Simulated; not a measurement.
# Al2LuGe2, r2SCAN: a self-consistent calculation at fixed positions

Program: an electronic-structure code (development build), plane waves with its own PAW datasets. The cell is a slab in vacuum. It was generated, and needn't be a real material.

## Input

Lengths are in Å, energies in eV and positions fractional. Keys for the starting density, mixing and convergence are left out.

```yaml
crystal:
  lattice:
    - [6.582621, 0.0, 0.0]
    - [-0.028132, 7.149702, 0.0]
    - [0.0, 0.0, 14.005516]
  atoms:
    - { symbol: Al, position: [0.640373, 0.586463, 0.079663] }
    - { symbol: Al, position: [0.361453, 0.901863, 0.067224] }
    - { symbol: Lu, position: [0.000933, 0.2483, 0.072448] }
    - { symbol: Ge, position: [0.248296, 0.600241, 0.074224] }
    - { symbol: Ge, position: [0.746544, 0.928471, 0.070938] }
kpoints:
  mp_grid: { grid: [3, 3, 1], shift: [0.5, 0.5, 0.0] }
magnetization:
  spin_polarized: false
scf:
  occupations: { method: fermi_dirac }
  lower_state_search: "off"
hamiltonian:
  pseudopotentials: { kind: paw }
  xc: r2scan
basis:
  ecutwfc: 500
```

## Result

- Free energy: -24424.8938 eV per cell, -4884.9788 eV per atom (its zero depends on the PAW datasets)
- Energy extrapolated to zero smearing: -24424.8227 eV per cell
- Valence electrons: 59
- k-points at the start of the run: 5
- Spin: not polarised

Electrons near each atom are the smooth valence density's integral over a sphere (radii in Å: Al 1.40, Lu 1.40, Ge 1.40). The spheres may overlap, only waves up to 11 Å⁻¹ are summed, and the values aren't ionic charges.

| Atom | Electrons |
|---|---|
| Al 1 | 1.83 |
| Al 2 | 1.99 |
| Lu 3 | 22.58 |
| Ge 4 | 12.91 |
| Ge 5 | 12.83 |

Long-wave Fourier components of the smooth valence density, as its integral over the cell times exp(-iG·r), in electrons:

| h k l | d, Å | Re | Im |
|---|---|---|---|
| 0 0 1 | 14.005 | 51.5 | -25.3 |
| 0 1 0 | 7.150 | 1.37 | -6.82 |
| 0 0 2 | 7.003 | 32.5 | -42.0 |
| 1 0 0 | 6.583 | 19.4 | -0.12 |
| 0 1 1 | 6.368 | -1.64 | -6.50 |
| 0 1 -1 | 6.368 | 4.37 | -5.96 |
| 1 0 1 | 5.957 | 17.1 | -8.51 |
| 1 0 -1 | 5.957 | 17.5 | 8.42 |
| 0 1 2 | 5.003 | -4.30 | -5.03 |
| 0 1 -2 | 5.003 | 6.86 | -3.81 |
| 1 -1 0 | 4.852 | -1.94 | 40.3 |
| 1 1 0 | 4.833 | 1.76 | -3.13 |
| 1 0 2 | 4.796 | 11.3 | -14.7 |
| 1 0 -2 | 4.796 | 11.8 | 15.0 |

This state isn't known to be the ground state.
